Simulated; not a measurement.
# PbSn2As2, r2SCAN: a self-consistent calculation at fixed positions

Program: an electronic-structure code (development build), plane waves with its own PAW datasets. The cell is a known structure type with other elements put in, at an estimated volume. It was generated, and needn't be a real material.

## Input

Lengths are in Å, energies in eV and positions fractional. Keys for the starting density, mixing and convergence are left out.

```yaml
crystal:
  lattice:
    - [4.108419, 0.0, 0.0]
    - [-2.054209, 3.557997, 0.0]
    - [-2.054209, 1.185996, 9.428708]
  atoms:
    - { symbol: Pb, position: [0.0, 0.0, 0.0] }
    - { symbol: Sn, position: [0.2103, 0.7897, 0.6309] }
    - { symbol: Sn, position: [0.7897, 0.2103, 0.3691] }
    - { symbol: As, position: [0.4074, 0.5926, 0.2222] }
    - { symbol: As, position: [0.5926, 0.4074, 0.7778] }
kpoints:
  mp_grid: { grid: [5, 5, 2], shift: [0.0, 0.0, 0.0] }
magnetization:
  spin_polarized: false
scf:
  occupations: { method: cold, width: 0.0565 }
  lower_state_search: "off"
hamiltonian:
  pseudopotentials: { kind: paw }
  xc: r2scan
basis:
  ecutwfc: 500
```

## Result

- Free energy: -33727.6488 eV per cell, -6745.5298 eV per atom (its zero depends on the PAW datasets)
- Energy extrapolated to zero smearing: -33727.6492 eV per cell
- Valence electrons: 72
- k-points at the start of the run: 18
- Spin: not polarised

Electrons near each atom are the smooth valence density's integral over a sphere (radii in Å: Pb 1.40, Sn 1.40, As 1.40). The spheres may overlap, only waves up to 11 Å⁻¹ are summed, and the values aren't ionic charges.

| Atom | Electrons |
|---|---|
| Pb 1 | 11.87 |
| Sn 2 | 12.15 |
| Sn 3 | 12.15 |
| As 4 | 14.07 |
| As 5 | 14.07 |

Long-wave Fourier components of the smooth valence density, as its integral over the cell times exp(-iG·r), in electrons:

| h k l | d, Å | Re | Im |
|---|---|---|---|
| 0 0 1 | 9.429 | 0.11 | 0.00 |
| 0 0 2 | 4.714 | -14.7 | 0.00 |
| 0 1 0 | 3.530 | -5.38 | 0.00 |
| 1 0 0 | 3.530 | -5.38 | 0.00 |
| 1 -1 -1 | 3.530 | -5.38 | 0.00 |
| 0 1 1 | 3.450 | 1.25 | 0.00 |
| 1 0 -1 | 3.450 | 1.25 | 0.00 |
| 1 -1 0 | 3.450 | 1.25 | 0.00 |
| 0 1 -1 | 3.178 | 2.71 | 0.00 |
| 1 -1 -2 | 3.178 | 2.72 | 0.00 |
| 1 0 1 | 3.178 | 2.71 | 0.00 |
| 0 0 3 | 3.143 | 10.5 | 0.00 |
| 0 1 2 | 3.012 | 42.6 | 0.00 |
| 1 0 -2 | 3.012 | 42.6 | 0.00 |

This state isn't known to be the ground state.
